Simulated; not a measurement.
# Dy2Cs2Se6Cd2, PBE: a self-consistent calculation at fixed positions

Program: an electronic-structure code (development build), plane waves with its own PAW datasets. The cell is a known structure type with other elements put in, then strained and with its atoms displaced. It was generated, and needn't be a real material.

## Input

Lengths are in Å, energies in eV and positions fractional. Keys for the starting density, mixing and convergence are left out.

```yaml
crystal:
  lattice:
    - [4.356232, 0.177409, 0.137816]
    - [1.839324, -8.112221, 0.091118]
    - [-0.364219, 0.030737, -11.197306]
  atoms:
    - { symbol: Dy, position: [0.010506, 0.991709, 0.999444] }
    - { symbol: Dy, position: [0.992685, 0.993653, 0.50427] }
    - { symbol: Cs, position: [0.728826, 0.504978, 0.746148] }
    - { symbol: Cs, position: [0.262361, 0.467334, 0.249424] }
    - { symbol: Se, position: [0.365197, 0.240348, 0.948578] }
    - { symbol: Se, position: [0.639323, 0.751757, 0.437904] }
    - { symbol: Se, position: [0.618896, 0.773298, 0.045562] }
    - { symbol: Se, position: [0.38771, 0.247828, 0.545267] }
    - { symbol: Se, position: [0.02994, 0.875405, 0.75724] }
    - { symbol: Se, position: [0.963597, 0.107075, 0.246292] }
    - { symbol: Cd, position: [0.446336, 0.07412, 0.751729] }
    - { symbol: Cd, position: [0.544937, 0.937593, 0.255038] }
kpoints:
  mp_grid: { grid: [4, 3, 2], shift: [0.5, 0.5, 0.0] }
magnetization:
  spin_polarized: false
scf:
  occupations: { method: fermi_dirac }
  lower_state_search: "off"
hamiltonian:
  pseudopotentials: { kind: paw }
  xc: pbe
basis:
  ecutwfc: 420
```

## Result

- Free energy: -81883.4652 eV per cell, -6823.6221 eV per atom (its zero depends on the PAW datasets)
- Energy extrapolated to zero smearing: -81882.6517 eV per cell
- Valence electrons: 194
- k-points at the start of the run: 12
- Spin: not polarised

Electrons near each atom are the smooth valence density's integral over a sphere (radii in Å: Dy 1.40, Cs 1.40, Se 1.40, Cd 1.40). The spheres may overlap, only waves up to 11 Å⁻¹ are summed, and the values aren't ionic charges.

| Atom | Electrons |
|---|---|
| Dy 1 | 17.81 |
| Dy 2 | 17.77 |
| Cs 3 | 6.68 |
| Cs 4 | 6.67 |
| Se 5 | 14.99 |
| Se 6 | 15.02 |
| Se 7 | 15.01 |
| Se 8 | 14.97 |
| Se 9 | 15.04 |
| Se 10 | 15.13 |
| Cd 11 | 18.77 |
| Cd 12 | 18.87 |

Long-wave Fourier components of the smooth valence density, as the integral over the cell of the density times exp(-iG·r), in electrons:

| h k l | d, Å | Re | Im |
|---|---|---|---|
| 0 0 1 | 11.180 | 0.87 | -0.43 |
| 0 1 0 | 8.180 | 82.0 | 0.25 |
| 0 1 -1 | 6.631 | -9.37 | 2.28 |
| 0 1 1 | 6.572 | 15.6 | -0.86 |
| 0 0 2 | 5.590 | 3.61 | 4.20 |
| 0 1 -2 | 4.636 | -2.23 | 0.47 |
| 0 1 2 | 4.595 | -8.08 | 1.77 |
| 1 0 0 | 4.282 | -12.1 | 0.01 |
| 1 1 0 | 4.111 | -17.9 | 4.46 |
| 0 2 0 | 4.090 | 11.8 | 5.29 |
| 1 0 -1 | 4.083 | -16.0 | -4.83 |
| 1 1 -1 | 3.940 | 16.9 | -4.63 |
| 1 0 1 | 3.919 | 18.1 | -3.01 |
| 0 2 -1 | 3.853 | -2.15 | 5.24 |

This state isn't known to be the ground state. Spin polarisation was switched off, and a magnetic state may lie much lower.
